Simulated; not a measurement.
# Fe4B4, PBE: a self-consistent calculation at fixed positions

Program: an electronic-structure code (development build), plane waves with its own PAW datasets. The cell is strained, with displaced atoms. It was generated, and needn't be a real material.

## Input

Lengths are in Å, energies in eV and positions fractional. Keys for the starting density, mixing and convergence are left out.

```yaml
crystal:
  lattice:
    - [4.177723, 0.065011, -0.061842]
    - [0.088141, 5.375299, 0.043466]
    - [-0.044951, 0.023303, 2.846689]
  atoms:
    - { symbol: Fe, position: [0.106375, 0.174054, 0.230856] }
    - { symbol: Fe, position: [0.864185, 0.817693, 0.743014] }
    - { symbol: Fe, position: [0.633879, 0.325107, 0.803323] }
    - { symbol: Fe, position: [0.368999, 0.684952, 0.243999] }
    - { symbol: B, position: [0.622439, 0.065406, 0.259802] }
    - { symbol: B, position: [0.412881, 0.951886, 0.76885] }
    - { symbol: B, position: [0.099572, 0.484995, 0.755326] }
    - { symbol: B, position: [0.895105, 0.538306, 0.240291] }
kpoints:
  mp_grid: { grid: [4, 4, 6], shift: [0.5, 0.0, 0.0] }
magnetization:
  spin_polarized: false
scf:
  occupations: { method: fermi_dirac }
  lower_state_search: "off"
hamiltonian:
  pseudopotentials: { kind: paw }
  xc: pbe
basis:
  ecutwfc: 420
```

## Result

- Free energy: -18547.2508 eV per cell, -2318.4064 eV per atom (its zero depends on the PAW datasets)
- Energy extrapolated to zero smearing: -18547.0705 eV per cell
- Valence electrons: 76
- k-points at the start of the run: 48
- Spin: not polarised

Electrons near each atom are the smooth valence density's integral over a sphere (radii in Å: Fe 1.40, B 1.15). The spheres may overlap, only waves up to 11 Å⁻¹ are summed, and the values aren't ionic charges.

| Atom | Electrons |
|---|---|
| Fe 1 | 16.44 |
| Fe 2 | 16.73 |
| Fe 3 | 16.68 |
| Fe 4 | 16.59 |
| B 5 | 3.54 |
| B 6 | 3.47 |
| B 7 | 3.60 |
| B 8 | 3.66 |

Long-wave Fourier components of the smooth valence density, as its integral over the cell times exp(-iG·r), in electrons:

| h k l | d, Å | Re | Im |
|---|---|---|---|
| 0 1 0 | 5.373 | 0.05 | 0.81 |
| 1 0 0 | 4.175 | 1.36 | 2.37 |
| 1 1 0 | 3.349 | 11.3 | -1.36 |
| 1 -1 0 | 3.246 | 8.06 | 1.27 |
| 0 0 1 | 2.845 | 5.21 | -0.55 |
| 0 2 0 | 2.686 | -23.0 | -0.36 |
| 0 1 1 | 2.532 | -2.12 | -4.88 |
| 0 1 -1 | 2.497 | -0.60 | -3.31 |
| 1 0 -1 | 2.386 | 23.6 | 1.83 |
| 1 0 1 | 2.318 | -26.6 | 0.19 |
| 1 2 0 | 2.293 | -20.0 | -2.68 |
| 1 -2 0 | 2.227 | 19.5 | 1.23 |
| 1 1 -1 | 2.184 | 24.9 | 1.62 |
| 1 -1 -1 | 2.177 | -22.7 | -2.89 |

This state isn't known to be the ground state.
